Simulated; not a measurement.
# SrVO3, PBE +U: a self-consistent calculation at fixed positions

Program: an electronic-structure code (development build), plane waves with its own PAW datasets. The cell is strained, with displaced atoms. It was generated, and needn't be a real material.

## Input

Lengths are in Å, energies in eV and positions fractional. Keys for the starting density, mixing and convergence are left out.

```yaml
crystal:
  lattice:
    - [3.733338, 0.000536, 0.004508]
    - [0.000536, 3.745543, 0.018089]
    - [0.004508, 0.018089, 3.733321]
  atoms:
    - { symbol: Sr, position: [0.506532, 0.502297, 0.523212] }
    - { symbol: V, position: [0.001311, 0.001852, 0.005421] }
    - { symbol: O, position: [0.491781, 0.011263, 0.001063] }
    - { symbol: O, position: [0.983471, 0.504382, 0.008451] }
    - { symbol: O, position: [0.987953, 0.996766, 0.501403] }
kpoints:
  mp_grid: { grid: [5, 5, 5], shift: [0.0, 0.0, 0.0] }
magnetization:
  spin_polarized: true
scf:
  occupations: { method: fermi_dirac }
hamiltonian:
  pseudopotentials: { kind: paw }
  xc: pbe
  hubbard: { projectors: atomic, sites: [{ species: V, l: d, u_eff: 3.98 }] }
basis:
  ecutwfc: 420
```

## Result

- Free energy: -8160.1926 eV per cell, -1632.0385 eV per atom (its zero depends on the PAW datasets)
- Energy extrapolated to zero smearing: -8160.1804 eV per cell
- Valence electrons: 41
- k-points at the start of the run: 63
- Spin: collinear
- Total spin moment of the cell: about 1.0 μB

Electrons near each atom are the smooth valence density's integral over a sphere (radii in Å: Sr 1.40, V 1.40, O 0.95). The spheres may overlap, only waves up to 11 Å⁻¹ are summed, and the values aren't ionic charges. The spin moments are the program's own, from other spheres that don't overlap.

| Atom | Electrons | Spin moment, μB |
|---|---|---|
| Sr 1 | 8.19 | 0.00 |
| V 2 | 14.13 | 0.88 |
| O 3 | 5.82 | -0.07 |
| O 4 | 5.81 | -0.07 |
| O 5 | 5.81 | -0.07 |

Eigenvalues of the Hubbard occupation matrices (spin up; spin down):

- V 2 3d: 0.51 0.52 0.64 0.65 0.65; 0.25 0.26 0.26 0.48 0.49

Long-wave Fourier components of the smooth valence density, as its integral over the cell times exp(-iG·r), in electrons:

| h k l | d, Å | Re | Im |
|---|---|---|---|
| 0 1 0 | 3.745 | 8.56 | -0.14 |
| 1 0 0 | 3.733 | 8.54 | 0.81 |
| 0 0 1 | 3.733 | 8.62 | 0.28 |
| 0 1 1 | 2.657 | 7.25 | -1.01 |
| 1 1 0 | 2.644 | 7.26 | -0.21 |
| 1 -1 0 | 2.644 | 7.32 | -0.91 |
| 1 0 1 | 2.643 | 7.20 | -1.31 |
| 1 0 -1 | 2.637 | 7.19 | 0.65 |
| 0 1 -1 | 2.631 | 7.18 | 0.19 |
| 1 1 1 | 2.167 | -6.69 | -0.08 |
| 1 -1 -1 | 2.163 | -6.63 | -1.38 |
| 1 -1 1 | 2.152 | -6.60 | -0.54 |
| 1 1 -1 | 2.149 | -6.60 | -0.91 |
| 0 2 0 | 1.873 | 15.4 | -0.61 |

This state isn't known to be the ground state.
